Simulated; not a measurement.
# Co4As12, a composed functional: a self-consistent calculation at fixed positions

Program: an electronic-structure code (development build), plane waves with its own PAW datasets. The cell is a slab in vacuum. It was generated, and needn't be a real material.

## Input

Lengths are in Å, energies in eV and positions fractional. Keys for the starting density, mixing and convergence are left out.

```yaml
crystal:
  lattice:
    - [11.537757, 0.0, 0.0]
    - [-0.089414, -7.382696, 0.0]
    - [0.0, 0.0, 11.476949]
  atoms:
    - { symbol: Co, position: [0.630136, 0.444895, 0.06214] }
    - { symbol: Co, position: [0.413815, 0.708337, 0.196732] }
    - { symbol: Co, position: [0.892213, 0.744377, 0.225039] }
    - { symbol: Co, position: [0.135813, 0.40618, 0.08501] }
    - { symbol: As, position: [0.531784, 0.090643, 0.034852] }
    - { symbol: As, position: [0.545647, 0.93602, 0.199702] }
    - { symbol: As, position: [0.715124, 0.750117, 0.131249] }
    - { symbol: As, position: [0.221995, 0.595031, 0.24753] }
    - { symbol: As, position: [0.017798, 0.282072, 0.223118] }
    - { symbol: As, position: [0.395929, 0.77489, 0.033848] }
    - { symbol: As, position: [0.726511, 0.270773, 0.208719] }
    - { symbol: As, position: [0.900761, 0.076093, 0.133578] }
    - { symbol: As, position: [0.3304, 0.096196, 0.249844] }
    - { symbol: As, position: [0.942734, 0.540717, 0.069984] }
    - { symbol: As, position: [0.4831, 0.431526, 0.170265] }
    - { symbol: As, position: [0.307462, 0.245539, 0.069482] }
kpoints:
  mp_grid: { grid: [2, 3, 1], shift: [0.5, 0.0, 0.0] }
magnetization:
  spin_polarized: false
scf:
  occupations: { method: fermi_dirac }
  lower_state_search: "off"
hamiltonian:
  pseudopotentials: { kind: paw }
  xc: { exchange: { rpw86: 0.32, rpbe: 0.68 }, correlation: pbe }
basis:
  ecutwfc: 420
```

## Result

- Free energy: -78986.5416 eV per cell, -4936.6588 eV per atom (its zero depends on the PAW datasets)
- Energy extrapolated to zero smearing: -78986.2902 eV per cell
- Valence electrons: 248
- k-points at the start of the run: 3
- Spin: not polarised

Electrons near each atom are the smooth valence density's integral over a sphere (radii in Å: Co 1.39, As 1.40). The spheres may overlap, only waves up to 11 Å⁻¹ are summed, and the values aren't ionic charges.

| Atom | Electrons |
|---|---|
| Co 1 | 16.65 |
| Co 2 | 17.48 |
| Co 3 | 16.32 |
| Co 4 | 16.63 |
| As 5 | 14.01 |
| As 6 | 14.33 |
| As 7 | 13.92 |
| As 8 | 13.72 |
| As 9 | 14.08 |
| As 10 | 14.26 |
| As 11 | 13.74 |
| As 12 | 14.01 |
| As 13 | 13.78 |
| As 14 | 13.82 |
| As 15 | 14.29 |
| As 16 | 14.05 |

Long-wave Fourier components of the smooth valence density, as its integral over the cell times exp(-iG·r), in electrons:

| h k l | d, Å | Re | Im |
|---|---|---|---|
| 1 0 0 | 11.537 | -30.9 | -2.01 |
| 0 0 1 | 11.477 | 130 | -170 |
| 1 0 1 | 8.136 | -23.9 | 17.3 |
| 1 0 -1 | 8.136 | -24.1 | -8.04 |
| 0 1 0 | 7.383 | -24.4 | -7.34 |
| 1 -1 0 | 6.253 | -12.2 | 20.4 |
| 0 1 1 | 6.209 | -19.9 | 4.05 |
| 0 1 -1 | 6.209 | -19.3 | -23.4 |
| 1 1 0 | 6.184 | -28.2 | -3.41 |
| 2 0 0 | 5.769 | 20.1 | 25.4 |
| 0 0 2 | 5.739 | -38.0 | -127 |
| 1 -1 1 | 5.491 | 16.5 | 11.3 |
| 1 -1 -1 | 5.491 | -24.4 | 3.83 |
| 1 1 1 | 5.444 | -20.5 | 9.04 |

This state isn't known to be the ground state.
